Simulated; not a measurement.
# Ga3Mg3Ca3, PBE: a self-consistent calculation at fixed positions

Program: an electronic-structure code (development build), plane waves with its own PAW datasets. The cell is a known structure type with other elements put in, at an estimated volume. It was generated, and needn't be a real material.

## Input

Lengths are in Å, energies in eV and positions fractional. Keys for the starting density, mixing and convergence are left out.

```yaml
crystal:
  lattice:
    - [7.328407, 0.0, 0.0]
    - [-3.664204, 6.346591, 0.0]
    - [0.0, 0.0, 4.430592]
  atoms:
    - { symbol: Ga, position: [0.3333, 0.6667, 0.5] }
    - { symbol: Ga, position: [0.6667, 0.3333, 0.5] }
    - { symbol: Ga, position: [0.0, 0.0, 0.0] }
    - { symbol: Mg, position: [0.2415, 0.0, 0.5] }
    - { symbol: Mg, position: [0.7585, 0.7585, 0.5] }
    - { symbol: Mg, position: [0.0, 0.2415, 0.5] }
    - { symbol: Ca, position: [0.57829, 0.0, 0.0] }
    - { symbol: Ca, position: [0.42171, 0.42171, 0.0] }
    - { symbol: Ca, position: [0.0, 0.57829, 0.0] }
kpoints:
  mp_grid: { grid: [3, 3, 4], shift: [0.0, 0.0, 0.0] }
magnetization:
  spin_polarized: false
scf:
  occupations: { method: fermi_dirac }
  lower_state_search: "off"
hamiltonian:
  pseudopotentials: { kind: paw }
  xc: pbe
basis:
  ecutwfc: 420
```

## Result

- Free energy: -22574.1912 eV per cell, -2508.2435 eV per atom (its zero depends on the PAW datasets)
- Energy extrapolated to zero smearing: -22574.0975 eV per cell
- Valence electrons: 99
- k-points at the start of the run: 12
- Spin: not polarised

Electrons near each atom are the smooth valence density's integral over a sphere (radii in Å: Ga 1.40, Mg 1.40, Ca 1.40). The spheres may overlap, only waves up to 11 Å⁻¹ are summed, and the values aren't ionic charges.

| Atom | Electrons |
|---|---|
| Ga 1 | 12.00 |
| Ga 2 | 12.00 |
| Ga 3 | 12.06 |
| Mg 4 | 8.97 |
| Mg 5 | 8.97 |
| Mg 6 | 8.97 |
| Ca 7 | 8.48 |
| Ca 8 | 8.48 |
| Ca 9 | 8.48 |

Long-wave Fourier components of the smooth valence density, as the integral over the cell of the density times exp(-iG·r), in electrons:

| h k l | d, Å | Re | Im |
|---|---|---|---|
| 1 0 0 | 6.347 | 3.52 | 0.00 |
| 0 1 0 | 6.347 | 3.52 | 0.00 |
| 1 -1 0 | 6.347 | 3.51 | 0.00 |
| 0 0 1 | 4.431 | -13.7 | 0.00 |
| 1 1 0 | 3.664 | 15.6 | -3.00 |
| 2 -1 0 | 3.664 | 15.6 | 3.00 |
| 1 -2 0 | 3.664 | 15.6 | -3.00 |
| 0 1 1 | 3.633 | 6.63 | 0.00 |
| 0 1 -1 | 3.633 | 6.63 | 0.00 |
| 1 0 1 | 3.633 | 6.63 | 0.00 |
| 1 0 -1 | 3.633 | 6.63 | 0.00 |
| 1 -1 1 | 3.633 | 6.64 | 0.00 |
| 1 -1 -1 | 3.633 | 6.64 | 0.00 |
| 2 0 0 | 3.173 | 5.14 | 0.00 |

This state isn't known to be the ground state.
